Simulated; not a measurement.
# Ca2Cu4O6, PBE: a self-consistent calculation at fixed positions

Program: an electronic-structure code (development build), plane waves with its own PAW datasets. The cell is strained, with displaced atoms. It was generated, and needn't be a real material.

## Input

Lengths are in Å, energies in eV and positions fractional. Keys for the starting density, mixing and convergence are left out.

```yaml
crystal:
  lattice:
    - [9.85693, 0.292288, 0.095507]
    - [0.12196, 4.108687, -0.016551]
    - [0.033645, -0.013974, 3.348893]
  atoms:
    - { symbol: Ca, position: [0.249192, 0.262107, 0.345588] }
    - { symbol: Ca, position: [0.742914, 0.755575, 0.683744] }
    - { symbol: Cu, position: [0.088125, 0.749433, 0.851289] }
    - { symbol: Cu, position: [0.418142, 0.74193, 0.840935] }
    - { symbol: Cu, position: [0.580265, 0.250272, 0.155619] }
    - { symbol: Cu, position: [0.914438, 0.252015, 0.156999] }
    - { symbol: O, position: [0.07355, 0.253289, 0.886807] }
    - { symbol: O, position: [0.424037, 0.250338, 0.878862] }
    - { symbol: O, position: [0.579744, 0.754511, 0.145186] }
    - { symbol: O, position: [0.924108, 0.749201, 0.122183] }
    - { symbol: O, position: [0.252054, 0.751509, 0.578403] }
    - { symbol: O, position: [0.746426, 0.24088, 0.4251] }
kpoints:
  mp_grid: { grid: [2, 5, 5], shift: [0.0, 0.0, 0.0] }
magnetization:
  spin_polarized: false
scf:
  occupations: { method: fermi_dirac }
  lower_state_search: "off"
hamiltonian:
  pseudopotentials: { kind: paw }
  xc: pbe
basis:
  ecutwfc: 420
```

## Result

- Free energy: -33539.6768 eV per cell, -2794.9731 eV per atom (its zero depends on the PAW datasets)
- Energy extrapolated to zero smearing: -33539.6165 eV per cell
- Valence electrons: 132
- k-points at the start of the run: 26
- Spin: not polarised

Electrons near each atom are the smooth valence density's integral over a sphere (radii in Å: Ca 1.40, Cu 1.40, O 0.95). The spheres may overlap, only waves up to 11 Å⁻¹ are summed, and the values aren't ionic charges.

| Atom | Electrons |
|---|---|
| Ca 1 | 8.84 |
| Ca 2 | 8.86 |
| Cu 3 | 19.25 |
| Cu 4 | 19.06 |
| Cu 5 | 19.25 |
| Cu 6 | 19.27 |
| O 7 | 5.69 |
| O 8 | 5.69 |
| O 9 | 5.68 |
| O 10 | 5.66 |
| O 11 | 5.75 |
| O 12 | 5.72 |

Long-wave Fourier components of the smooth valence density, as its integral over the cell times exp(-iG·r), in electrons:

| h k l | d, Å | Re | Im |
|---|---|---|---|
| 1 0 0 | 9.842 | -1.15 | -0.22 |
| 2 0 0 | 4.921 | 19.5 | -0.99 |
| 0 1 0 | 4.103 | -1.05 | 0.03 |
| 1 1 0 | 3.870 | 19.5 | 1.12 |
| 1 -1 0 | 3.710 | -18.9 | 1.69 |
| 0 0 1 | 3.348 | 32.8 | -0.29 |
| 3 0 0 | 3.281 | -1.49 | 0.14 |
| 2 1 0 | 3.248 | 0.84 | -1.83 |
| 1 0 1 | 3.189 | 25.8 | -0.28 |
| 1 0 -1 | 3.151 | -23.5 | 0.90 |
| 2 -1 0 | 3.063 | -1.97 | 0.16 |
| 2 0 1 | 2.795 | 35.1 | -1.57 |
| 2 0 -1 | 2.743 | 34.6 | 1.06 |
| 3 1 0 | 2.640 | 40.0 | 0.48 |

This state isn't known to be the ground state.
